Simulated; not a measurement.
# BaCrO3, a composed functional: a self-consistent calculation at fixed positions

Program: an electronic-structure code (development build), plane waves with its own PAW datasets. The cell is a known structure type with other elements put in, at an estimated volume. It was generated, and needn't be a real material.

## Input

Lengths are in Å, energies in eV and positions fractional. Keys for the starting density, mixing and convergence are left out.

```yaml
crystal:
  lattice:
    - [3.99673248, 0.0, 0.0]
    - [0.01123072, 3.99671231, 0.0]
    - [0.01123072, 0.01120046, 3.99670222]
  atoms:
    - { symbol: Ba, position: [0.0, 0.0, 0.0] }
    - { symbol: Cr, position: [0.4872, 0.4872, 0.4872], spin: 3.0 }
    - { symbol: O, position: [0.5109, 0.5109, 0.0193] }
    - { symbol: O, position: [0.0193, 0.5109, 0.5109] }
    - { symbol: O, position: [0.5109, 0.0193, 0.5109] }
kpoints:
  mp_grid: { grid: [3, 3, 3], shift: [0, 0, 0] }
magnetization:
  spin_polarized: true
scf:
  occupations: { method: fermi_dirac, width: 0.0105 }
hamiltonian:
  pseudopotentials: { kind: paw }
  xc: { preset: r2scan0, exx: 0.368 }
basis:
  ecutwfc: 500
```

## Result

The hybrid ran on the mesh above. Its free energy and density were then corrected to a 5×5×5 mesh, by adding the change that an r2SCAN run showed between the two meshes.

- Free energy: -11053.4079 eV per cell, -2210.6816 eV per atom (its zero depends on the PAW datasets)
- Valence electrons: 42
- k-points at the start of the run: 6
- Spin: collinear
- Total spin moment of the cell: about 2.0 μB

Electrons near each atom are the smooth valence density's integral over a sphere (radii in Å: Ba 1.40, Cr 1.40, O 0.95). The spheres may overlap, only waves up to 11 Å⁻¹ are summed, and the values aren't ionic charges. The spin moments are the program's own, from other spheres that don't overlap.

| Atom | Electrons | Spin moment, μB |
|---|---|---|
| Ba 1 | 7.40 | 0.00 |
| Cr 2 | 13.96 | 1.77 |
| O 3 | 5.75 | -0.03 |
| O 4 | 5.75 | -0.03 |
| O 5 | 5.75 | -0.03 |

Long-wave Fourier components of the smooth valence density, as the integral over the cell of the density times exp(-iG·r), in electrons:

| h k l | d, Å | Re | Im |
|---|---|---|---|
| 0 0 1 | 3.997 | -10.5 | -0.79 |
| 0 1 0 | 3.997 | -10.5 | -0.79 |
| 1 0 0 | 3.997 | -10.5 | -0.79 |
| 0 1 1 | 2.830 | 7.38 | 2.51 |
| 1 0 1 | 2.830 | 7.38 | 2.51 |
| 1 1 0 | 2.830 | 7.38 | 2.51 |
| 0 1 -1 | 2.822 | 7.37 | 0.00 |
| 1 0 -1 | 2.822 | 7.37 | 0.00 |
| 1 -1 0 | 2.822 | 7.37 | 0.00 |
| 1 1 1 | 2.314 | 5.10 | -4.68 |
| 1 1 -1 | 2.305 | 5.20 | -1.57 |
| 1 -1 -1 | 2.305 | 5.20 | 1.57 |
| 1 -1 1 | 2.305 | 5.20 | -1.57 |
| 0 0 2 | 1.998 | 16.3 | -0.54 |

This state isn't known to be the ground state. The atoms' spin moments are those before the correction to the finer mesh. A hybrid can settle in a wrong state on a partly filled d or f shell, so these values are doubtful.
